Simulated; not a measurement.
# B8La2, r2SCAN: a self-consistent calculation at fixed positions

Program: an electronic-structure code (development build), plane waves with its own PAW datasets. The cell is a known structure type with other elements put in, then strained and with its atoms displaced. It was generated, and needn't be a real material.

## Input

Lengths are in Å, energies in eV and positions fractional. Keys for the starting density, mixing and convergence are left out.

```yaml
crystal:
  lattice:
    - [5.321456, 0.089453, 0.040615]
    - [0.089453, 5.416684, 0.052357]
    - [0.028421, 0.036638, 3.760856]
  atoms:
    - { symbol: B, position: [0.160909, 0.671688, 0.476139] }
    - { symbol: B, position: [0.347992, 0.154933, 0.514094] }
    - { symbol: B, position: [0.836497, 0.341768, 0.517627] }
    - { symbol: B, position: [0.68131, 0.823032, 0.493955] }
    - { symbol: B, position: [0.37693, 0.859496, 0.48154] }
    - { symbol: B, position: [0.144491, 0.36071, 0.512136] }
    - { symbol: B, position: [0.637432, 0.149134, 0.504913] }
    - { symbol: B, position: [0.862585, 0.648322, 0.517366] }
    - { symbol: La, position: [0.016143, 0.002143, 0.99265] }
    - { symbol: La, position: [0.509545, 0.514701, 0.017225] }
kpoints:
  mp_grid: { grid: [4, 4, 5], shift: [0.5, 0.5, 0.5] }
magnetization:
  spin_polarized: false
scf:
  occupations: { method: gaussian, width: 0.2146 }
  lower_state_search: "off"
hamiltonian:
  pseudopotentials: { kind: paw }
  xc: r2scan
basis:
  ecutwfc: 500
```

## Result

- Free energy: -13779.8254 eV per cell, -1377.9825 eV per atom (its zero depends on the PAW datasets)
- Energy extrapolated to zero smearing: -13779.7728 eV per cell
- Valence electrons: 46
- k-points at the start of the run: 40
- Spin: not polarised

Electrons near each atom are the smooth valence density's integral over a sphere (radii in Å: B 1.15, La 1.40). The spheres may overlap, only waves up to 11 Å⁻¹ are summed, and the values aren't ionic charges.

| Atom | Electrons |
|---|---|
| B 1 | 3.63 |
| B 2 | 3.81 |
| B 3 | 3.64 |
| B 4 | 3.86 |
| B 5 | 3.69 |
| B 6 | 3.58 |
| B 7 | 3.65 |
| B 8 | 3.97 |
| La 9 | 8.43 |
| La 10 | 8.44 |

Long-wave Fourier components of the smooth valence density, as its integral over the cell times exp(-iG·r), in electrons:

| h k l | d, Å | Re | Im |
|---|---|---|---|
| 0 1 0 | 5.414 | -0.02 | 0.91 |
| 1 0 0 | 5.319 | -0.16 | 0.01 |
| 1 1 0 | 3.858 | 6.17 | -1.38 |
| 0 0 1 | 3.760 | -4.20 | -0.14 |
| 1 -1 0 | 3.733 | 6.41 | -0.79 |
| 0 1 1 | 3.116 | 0.79 | 0.65 |
| 1 0 1 | 3.092 | -0.24 | 0.45 |
| 0 1 -1 | 3.061 | -0.67 | -0.37 |
| 1 0 -1 | 3.049 | 0.46 | -1.24 |
| 1 1 1 | 2.726 | 10.2 | -1.54 |
| 0 2 0 | 2.707 | 2.56 | -0.75 |
| 1 1 -1 | 2.661 | 9.57 | -0.41 |
| 2 0 0 | 2.659 | 3.16 | -0.70 |
| 1 -1 -1 | 2.653 | 9.05 | 0.13 |

This state isn't known to be the ground state.
